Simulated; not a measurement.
# Ru2F6, PBE +U: a self-consistent calculation at fixed positions

Program: an electronic-structure code (development build), plane waves with its own PAW datasets. The cell is a known structure type with other elements put in, at an estimated volume. It was generated, and needn't be a real material.

## Input

Lengths are in Å, energies in eV and positions fractional. Keys for the starting density, mixing and convergence are left out.

```yaml
crystal:
  lattice:
    - [0.0, 3.9804161, 3.9804161]
    - [3.9804161, 0.0, 3.9804161]
    - [3.9804161, 3.9804161, 0.0]
  atoms:
    - { symbol: Ru, position: [0.0, 0.0, 0.0], spin: 5.0 }
    - { symbol: Ru, position: [0.5, 0.5, 0.5], spin: 5.0 }
    - { symbol: F, position: [0.75, 0.25, 0.25] }
    - { symbol: F, position: [0.25, 0.75, 0.75] }
    - { symbol: F, position: [0.25, 0.75, 0.25] }
    - { symbol: F, position: [0.75, 0.25, 0.75] }
    - { symbol: F, position: [0.25, 0.25, 0.75] }
    - { symbol: F, position: [0.75, 0.75, 0.25] }
kpoints:
  mp_grid: { grid: [4, 4, 4], shift: [0.0, 0.0, 0.0] }
magnetization:
  spin_polarized: true
scf:
  occupations: { method: fermi_dirac, width: 0.0414 }
hamiltonian:
  pseudopotentials: { kind: paw }
  xc: pbe
  hubbard:
    projectors: all-electron-ortho-atomic
    sites: [{ species: Ru, l: d, u_eff: 2.53 }]
basis:
  ecutwfc: 420
```

## Result

- Free energy: -16599.4542 eV per cell, -2074.9318 eV per atom (its zero depends on the PAW datasets)
- Energy extrapolated to zero smearing: -16599.4539 eV per cell
- Valence electrons: 74
- k-points at the start of the run: 36 (the crystal's symmetry wasn't imposed)
- Spin: collinear
- Total spin moment of the cell: about 2.0 μB

Electrons near each atom are the smooth valence density's integral over a sphere (radii in Å: Ru 1.40, F 0.96). The spheres may overlap, only waves up to 11 Å⁻¹ are summed, and the values aren't ionic charges. The spin moments are the program's own, from other spheres that don't overlap.

| Atom | Electrons | Spin moment, μB |
|---|---|---|
| Ru 1 | 15.28 | 0.62 |
| Ru 2 | 15.28 | 0.63 |
| F 3 | 6.75 | 0.05 |
| F 4 | 6.75 | 0.05 |
| F 5 | 6.75 | 0.04 |
| F 6 | 6.75 | 0.04 |
| F 7 | 6.75 | 0.05 |
| F 8 | 6.75 | 0.05 |

Long-wave Fourier components of the smooth valence density, as its integral over the cell times exp(-iG·r), in electrons:

| h k l | d, Å | Re | Im |
|---|---|---|---|
| 0 1 0 | 4.596 | -0.03 | 0.00 |
| 0 1 1 | 3.980 | 35.1 | 0.00 |
| 1 0 1 | 3.980 | 35.1 | 0.00 |
| 1 1 0 | 3.980 | 35.1 | 0.00 |
| 0 1 -1 | 2.815 | 7.33 | 0.00 |
| 1 0 -1 | 2.815 | 7.36 | 0.00 |
| 1 1 2 | 2.815 | 7.22 | 0.00 |
| 1 2 1 | 2.815 | 7.22 | 0.00 |
| 1 -1 0 | 2.815 | 7.33 | 0.00 |
| 2 1 1 | 2.815 | 7.22 | 0.00 |
| 0 1 2 | 2.400 | 0.04 | 0.00 |
| 0 2 1 | 2.400 | -0.13 | 0.00 |
| 1 0 2 | 2.400 | 0.09 | 0.00 |
| 1 1 -1 | 2.400 | -0.03 | 0.00 |

This state isn't known to be the ground state.
